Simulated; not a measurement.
# CrBa11O12, r2SCAN: a self-consistent calculation at fixed positions

Program: an electronic-structure code (development build), plane waves with its own PAW datasets. The cell is a crystal's, with a point defect. It was generated, and needn't be a real material.

## Input

Lengths are in Å, energies in eV and positions fractional. Keys for the starting density, mixing and convergence are left out.

```yaml
crystal:
  lattice:
    - [0.0, 5.61493964, 5.61493964]
    - [5.61493964, 0.0, 5.61493964]
    - [8.42240946, 8.42240946, 0.0]
  atoms:
    - { symbol: Cr, position: [0.0, 0.0, 0.0], spin: 4.0 }
    - { symbol: Ba, position: [0.0, 0.0, 0.333333333] }
    - { symbol: Ba, position: [0.0, 0.0, 0.666666667] }
    - { symbol: Ba, position: [0.0, 0.5, 0.0] }
    - { symbol: Ba, position: [0.0, 0.5, 0.333333333] }
    - { symbol: Ba, position: [0.0, 0.5, 0.666666667] }
    - { symbol: Ba, position: [0.5, 0.0, 0.0] }
    - { symbol: Ba, position: [0.5, 0.0, 0.333333333] }
    - { symbol: Ba, position: [0.5, 0.0, 0.666666667] }
    - { symbol: Ba, position: [0.5, 0.5, 0.0] }
    - { symbol: Ba, position: [0.5, 0.5, 0.333333333] }
    - { symbol: Ba, position: [0.5, 0.5, 0.666666667] }
    - { symbol: O, position: [0.25, 0.25, 0.166666667] }
    - { symbol: O, position: [0.25, 0.25, 0.5] }
    - { symbol: O, position: [0.24689659, 0.24689659, 0.835402273] }
    - { symbol: O, position: [0.24689659, 0.75310341, 0.164597727] }
    - { symbol: O, position: [0.25, 0.75, 0.5] }
    - { symbol: O, position: [0.24689659, 0.75310341, 0.835402273] }
    - { symbol: O, position: [0.75310341, 0.24689659, 0.164597727] }
    - { symbol: O, position: [0.75, 0.25, 0.5] }
    - { symbol: O, position: [0.75310341, 0.24689659, 0.835402273] }
    - { symbol: O, position: [0.75310341, 0.75310341, 0.164597727] }
    - { symbol: O, position: [0.75, 0.75, 0.5] }
    - { symbol: O, position: [0.75, 0.75, 0.833333333] }
kpoints:
  mp_grid: { grid: [3, 3, 2], shift: [0.5, 0.5, 0.5] }
magnetization:
  spin_polarized: true
scf:
  occupations: { method: fermi_dirac }
hamiltonian:
  pseudopotentials: { kind: paw }
  xc: r2scan
basis:
  ecutwfc: 500
```

## Result

- Free energy: -75844.1786 eV per cell, -3160.1741 eV per atom (its zero depends on the PAW datasets)
- Energy extrapolated to zero smearing: -75844.1092 eV per cell
- Valence electrons: 196
- k-points at the start of the run: 6
- Spin: collinear
- Total spin moment of the cell: about 4.0 μB

Electrons near each atom are the smooth valence density's integral over a sphere (radii in Å: Cr 1.40, Ba 1.40, O 0.95). The spheres may overlap, only waves up to 11 Å⁻¹ are summed, and the values aren't ionic charges. The spin moments are the program's own, from other spheres that don't overlap.

| Atom | Electrons | Spin moment, μB |
|---|---|---|
| Cr 1 | 12.44 | 3.89 |
| Ba 2 | 7.38 | 0.00 |
| Ba 3 | 7.38 | 0.00 |
| Ba 4 | 7.38 | 0.00 |
| Ba 5 | 7.38 | 0.00 |
| Ba 6 | 7.38 | 0.00 |
| Ba 7 | 7.38 | 0.00 |
| Ba 8 | 7.38 | 0.00 |
| Ba 9 | 7.38 | 0.00 |
| Ba 10 | 7.38 | 0.00 |
| Ba 11 | 7.37 | 0.00 |
| Ba 12 | 7.37 | 0.00 |
| O 13 | 5.60 | 0.00 |
| O 14 | 5.60 | 0.00 |
| O 15 | 5.56 | -0.06 |
| O 16 | 5.56 | -0.05 |
| O 17 | 5.60 | 0.00 |
| O 18 | 5.56 | -0.05 |
| O 19 | 5.56 | -0.05 |
| O 20 | 5.60 | 0.00 |
| O 21 | 5.56 | -0.05 |
| O 22 | 5.56 | -0.06 |
| O 23 | 5.60 | 0.00 |
| O 24 | 5.60 | 0.00 |

Long-wave Fourier components of the smooth valence density, as its integral over the cell times exp(-iG·r), in electrons:

| h k l | d, Å | Re | Im |
|---|---|---|---|
| 0 0 1 | 9.725 | 4.91 | 0.00 |
| 1 1 1 | 6.877 | 5.39 | 0.00 |
| 0 1 0 | 6.484 | 5.65 | 0.00 |
| 1 0 0 | 6.484 | 5.65 | 0.00 |
| 0 1 1 | 6.484 | 5.12 | 0.00 |
| 1 0 1 | 6.484 | 5.12 | 0.00 |
| 1 1 0 | 5.615 | 4.97 | 0.00 |
| 1 1 2 | 5.615 | 5.80 | 0.00 |
| 0 0 2 | 4.863 | 6.16 | 0.00 |
| 0 1 -1 | 4.718 | 5.78 | 0.00 |
| 1 0 -1 | 4.718 | 5.78 | 0.00 |
| 0 1 2 | 4.718 | 5.05 | 0.00 |
| 1 0 2 | 4.718 | 5.05 | 0.00 |
| 1 -1 0 | 3.970 | 5.58 | 0.00 |

This state isn't known to be the ground state.
